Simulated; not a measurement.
# N2F6H6Ge2, PBE: a self-consistent calculation at fixed positions

Program: an electronic-structure code (development build), plane waves with its own PAW datasets. The cell is a known structure type with other elements put in, then strained and with its atoms displaced. It was generated, and needn't be a real material.

## Input

Lengths are in Å, energies in eV and positions fractional. Keys for the starting density, mixing and convergence are left out.

```yaml
crystal:
  lattice:
    - [-5.339419, 0.030677, 0.118123]
    - [0.030677, -5.440436, -0.068602]
    - [-0.122335, 2.782358, 5.12142]
  atoms:
    - { symbol: "N", position: [0.753287, 0.332401, 0.176983] }
    - { symbol: "N", position: [0.231258, 0.811806, 0.163196] }
    - { symbol: F, position: [0.730053, 0.970896, 0.43144] }
    - { symbol: F, position: [0.288104, 0.428185, 0.402962] }
    - { symbol: F, position: [0.502027, 0.41046, 0.815094] }
    - { symbol: F, position: [0.500608, 0.908958, 0.81693] }
    - { symbol: H, position: [0.725909, 0.54771, 0.273002] }
    - { symbol: H, position: [0.28052, 0.724466, 0.263749] }
    - { symbol: H, position: [0.285233, 0.040912, 0.274905] }
    - { symbol: H, position: [0.702554, 0.228445, 0.29488] }
    - { symbol: Ge, position: [0.762813, 0.16516, 0.816605] }
    - { symbol: Ge, position: [0.247831, 0.68636, 0.820998] }
    - { symbol: H, position: [0.950513, 0.359523, 0.214372] }
    - { symbol: H, position: [0.061467, 0.860193, 0.223434] }
    - { symbol: F, position: [0.987548, 0.409084, 0.773658] }
    - { symbol: F, position: [0.988649, 0.876536, 0.762725] }
kpoints:
  mp_grid: { grid: [4, 4, 4], shift: [0.5, 0.5, 0.5] }
magnetization:
  spin_polarized: false
scf:
  occupations: { method: fermi_dirac }
  lower_state_search: "off"
hamiltonian:
  pseudopotentials: { kind: paw }
  xc: pbe
basis:
  ecutwfc: 420
```

## Result

- Free energy: -14303.4160 eV per cell, -893.9635 eV per atom (its zero depends on the PAW datasets)
- Energy extrapolated to zero smearing: -14303.3970 eV per cell
- Valence electrons: 86
- k-points at the start of the run: 32
- Spin: not polarised

Electrons near each atom are the smooth valence density's integral over a sphere (radii in Å: N 1.02, F 0.96, H 0.66, Ge 1.40). The spheres may overlap, only waves up to 11 Å⁻¹ are summed, and the values aren't ionic charges.

| Atom | Electrons |
|---|---|
| N 1 | 5.49 |
| N 2 | 5.73 |
| F 3 | 6.70 |
| F 4 | 6.68 |
| F 5 | 6.75 |
| F 6 | 6.80 |
| H 7 | 0.92 |
| H 8 | 1.05 |
| H 9 | 0.76 |
| H 10 | 0.78 |
| Ge 11 | 14.14 |
| Ge 12 | 14.26 |
| H 13 | 0.86 |
| H 14 | 1.10 |
| F 15 | 6.77 |
| F 16 | 6.78 |

Long-wave Fourier components of the smooth valence density, as its integral over the cell times exp(-iG·r), in electrons:

| h k l | d, Å | Re | Im |
|---|---|---|---|
| 1 0 0 | 5.335 | 0.04 | 1.09 |
| 0 0 1 | 5.082 | 9.20 | 27.4 |
| 0 1 -1 | 4.845 | 1.50 | 0.57 |
| 0 1 0 | 4.747 | 0.43 | 0.36 |
| 1 0 1 | 3.761 | -2.45 | 0.69 |
| 1 -1 1 | 3.642 | -22.2 | -18.9 |
| 1 0 -1 | 3.604 | 1.20 | -2.92 |
| 1 1 0 | 3.566 | 23.2 | 16.7 |
| 1 1 -1 | 3.535 | 20.2 | -18.4 |
| 1 -1 0 | 3.528 | -22.5 | 14.3 |
| 0 1 -2 | 2.908 | 0.42 | -0.66 |
| 0 1 1 | 2.845 | -3.01 | 3.07 |
| 0 2 -1 | 2.720 | -13.9 | 0.16 |
| 2 0 0 | 2.668 | -14.2 | 2.96 |

This state isn't known to be the ground state.
